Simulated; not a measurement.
# Au4Pr8, LDA: a self-consistent calculation at fixed positions

Program: an electronic-structure code (development build), plane waves with its own PAW datasets. The cell matches entry 1510276 of the Crystallography Open Database, at 0.980 times its volume per atom.

## Input

Lengths are in Å, energies in eV and positions fractional. Keys for the starting density, mixing and convergence are left out.

```yaml
crystal:
  lattice:
    - [7.16261801, 0.0, 0.0]
    - [0.0, 5.00687861, 0.0]
    - [0.0, 0.0, 9.18921174]
  atoms:
    - { symbol: Au, position: [0.25, 0.25, 0.111] }
    - { symbol: Au, position: [0.25, 0.75, 0.611] }
    - { symbol: Au, position: [0.75, 0.25, 0.389] }
    - { symbol: Au, position: [0.75, 0.75, 0.889] }
    - { symbol: Pr, position: [0.487, 0.25, 0.817] }
    - { symbol: Pr, position: [0.013, 0.75, 0.317] }
    - { symbol: Pr, position: [0.987, 0.25, 0.683] }
    - { symbol: Pr, position: [0.513, 0.75, 0.183] }
    - { symbol: Pr, position: [0.845, 0.25, 0.067] }
    - { symbol: Pr, position: [0.655, 0.75, 0.567] }
    - { symbol: Pr, position: [0.345, 0.25, 0.433] }
    - { symbol: Pr, position: [0.155, 0.75, 0.933] }
kpoints:
  mp_grid: { grid: [3, 4, 2], shift: [0.5, 0.5, 0.5] }
magnetization:
  spin_polarized: false
scf:
  occupations: { method: fermi_dirac }
  lower_state_search: "off"
hamiltonian:
  pseudopotentials: { kind: paw }
  xc: lda
basis:
  ecutwfc: 420
```

## Result

- Free energy: -105477.9348 eV per cell, -8789.8279 eV per atom (its zero depends on the PAW datasets)
- Energy extrapolated to zero smearing: -105476.2006 eV per cell
- Valence electrons: 180
- k-points at the start of the run: 4
- Spin: not polarised

Electrons near each atom are the smooth valence density's integral over a sphere (radii in Å: Au 1.40, Pr 1.40). The spheres may overlap, only waves up to 11 Å⁻¹ are summed, and the values aren't ionic charges.

| Atom | Electrons |
|---|---|
| Au 1 | 17.94 |
| Au 2 | 17.94 |
| Au 3 | 17.94 |
| Au 4 | 17.94 |
| Pr 5 | 10.43 |
| Pr 6 | 10.43 |
| Pr 7 | 10.43 |
| Pr 8 | 10.43 |
| Pr 9 | 10.52 |
| Pr 10 | 10.52 |
| Pr 11 | 10.52 |
| Pr 12 | 10.52 |

Long-wave Fourier components of the smooth valence density, as its integral over the cell times exp(-iG·r), in electrons:

| h k l | d, Å | Re | Im |
|---|---|---|---|
| 1 0 1 | 5.649 | 4.24 | 0.00 |
| 1 0 -1 | 5.649 | 4.24 | 0.00 |
| 0 0 2 | 4.595 | 10.8 | 0.00 |
| 0 1 1 | 4.397 | -21.7 | 0.00 |
| 0 1 -1 | 4.397 | 21.7 | 0.00 |
| 1 0 2 | 3.867 | -35.1 | 0.00 |
| 1 0 -2 | 3.867 | 35.1 | 0.00 |
| 1 1 1 | 3.747 | -21.3 | 0.00 |
| 1 1 -1 | 3.747 | -21.3 | 0.00 |
| 1 -1 1 | 3.747 | 21.3 | 0.00 |
| 1 -1 -1 | 3.747 | 21.3 | 0.00 |
| 2 0 0 | 3.581 | -36.5 | 0.00 |
| 2 0 1 | 3.337 | 5.97 | 0.00 |
| 2 0 -1 | 3.337 | -5.97 | 0.00 |

This state isn't known to be the ground state.
